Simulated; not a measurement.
# F8H6K2, a composed functional: a self-consistent calculation at fixed positions

Program: an electronic-structure code (development build), plane waves with its own PAW datasets. The cell is a crystal's, with a point defect. It was generated, and needn't be a real material.

## Input

Lengths are in Å, energies in eV and positions fractional. Keys for the starting density, mixing and convergence are left out.

```yaml
crystal:
  lattice:
    - [3.775903, 2.211128, 4.071039]
    - [-3.776754, 2.214259, 4.070133]
    - [0.002286, -4.399332, 4.056347]
  atoms:
    - { symbol: F, position: [0.565218, 0.930978, 0.249668] }
    - { symbol: F, position: [0.244744, 0.577361, 0.924119] }
    - { symbol: H, position: [0.924582, 0.244799, 0.570746] }
    - { symbol: F, position: [0.435168, 0.074941, 0.74489] }
    - { symbol: F, position: [0.74516, 0.427743, 0.065827] }
    - { symbol: F, position: [0.073469, 0.751699, 0.421914] }
    - { symbol: H, position: [0.451928, 0.043939, 0.248697] }
    - { symbol: H, position: [0.249899, 0.455544, 0.044022] }
    - { symbol: H, position: [0.04284, 0.254627, 0.44928] }
    - { symbol: H, position: [0.539875, 0.959986, 0.750602] }
    - { symbol: H, position: [0.751941, 0.543397, 0.950067] }
    - { symbol: F, position: [0.950259, 0.746073, 0.547439] }
    - { symbol: F, position: [0.243114, 0.254415, 0.251913] }
    - { symbol: F, position: [0.750869, 0.748106, 0.751919] }
    - { symbol: K, position: [0.993591, 0.002292, 0.001115] }
    - { symbol: K, position: [0.503693, 0.496426, 0.497791] }
kpoints:
  mp_grid: { grid: [3, 3, 3], shift: [0.0, 0.0, 0.0] }
magnetization:
  spin_polarized: false
scf:
  occupations: { method: gaussian, width: 0.013 }
  lower_state_search: "off"
hamiltonian:
  pseudopotentials: { kind: paw }
  xc: { exchange: b88, correlation: vwn5 }
basis:
  ecutwfc: 420
```

## Result

- Free energy: -9763.3525 eV per cell, -610.2095 eV per atom (its zero depends on the PAW datasets)
- Energy extrapolated to zero smearing: -9763.3525 eV per cell
- Valence electrons: 80
- k-points at the start of the run: 14
- Spin: not polarised

Electrons near each atom are the smooth valence density's integral over a sphere (radii in Å: F 0.96, H 0.66, K 1.40). The spheres may overlap, only waves up to 11 Å⁻¹ are summed, and the values aren't ionic charges.

| Atom | Electrons |
|---|---|
| F 1 | 6.93 |
| F 2 | 6.87 |
| H 3 | 0.73 |
| F 4 | 6.95 |
| F 5 | 6.91 |
| F 6 | 8.75 |
| H 7 | 1.47 |
| H 8 | 1.19 |
| H 9 | 0.66 |
| H 10 | 1.58 |
| H 11 | 1.35 |
| F 12 | 8.90 |
| F 13 | 6.73 |
| F 14 | 6.89 |
| K 15 | 7.81 |
| K 16 | 7.81 |

Long-wave Fourier components of the smooth valence density, as its integral over the cell times exp(-iG·r), in electrons:

| h k l | d, Å | Re | Im |
|---|---|---|---|
| 0 0 1 | 5.802 | -0.23 | -0.70 |
| 0 1 0 | 5.783 | -0.26 | 10.8 |
| 1 0 0 | 5.780 | 0.24 | -0.18 |
| 1 1 0 | 4.492 | -7.33 | 9.99 |
| 1 0 1 | 4.463 | -3.67 | 0.16 |
| 0 1 1 | 4.460 | -7.35 | -9.56 |
| 1 1 1 | 4.066 | 0.14 | -10.4 |
| 0 1 -1 | 3.808 | 9.76 | -8.57 |
| 1 0 -1 | 3.806 | 5.96 | 1.75 |
| 1 -1 0 | 3.776 | 9.12 | -9.40 |
| 1 1 -1 | 3.194 | 7.64 | -6.18 |
| 1 -1 1 | 3.166 | 0.14 | 9.57 |
| 1 -1 -1 | 3.164 | -7.10 | 7.11 |
| 0 0 2 | 2.901 | 2.89 | 1.66 |

This state isn't known to be the ground state.
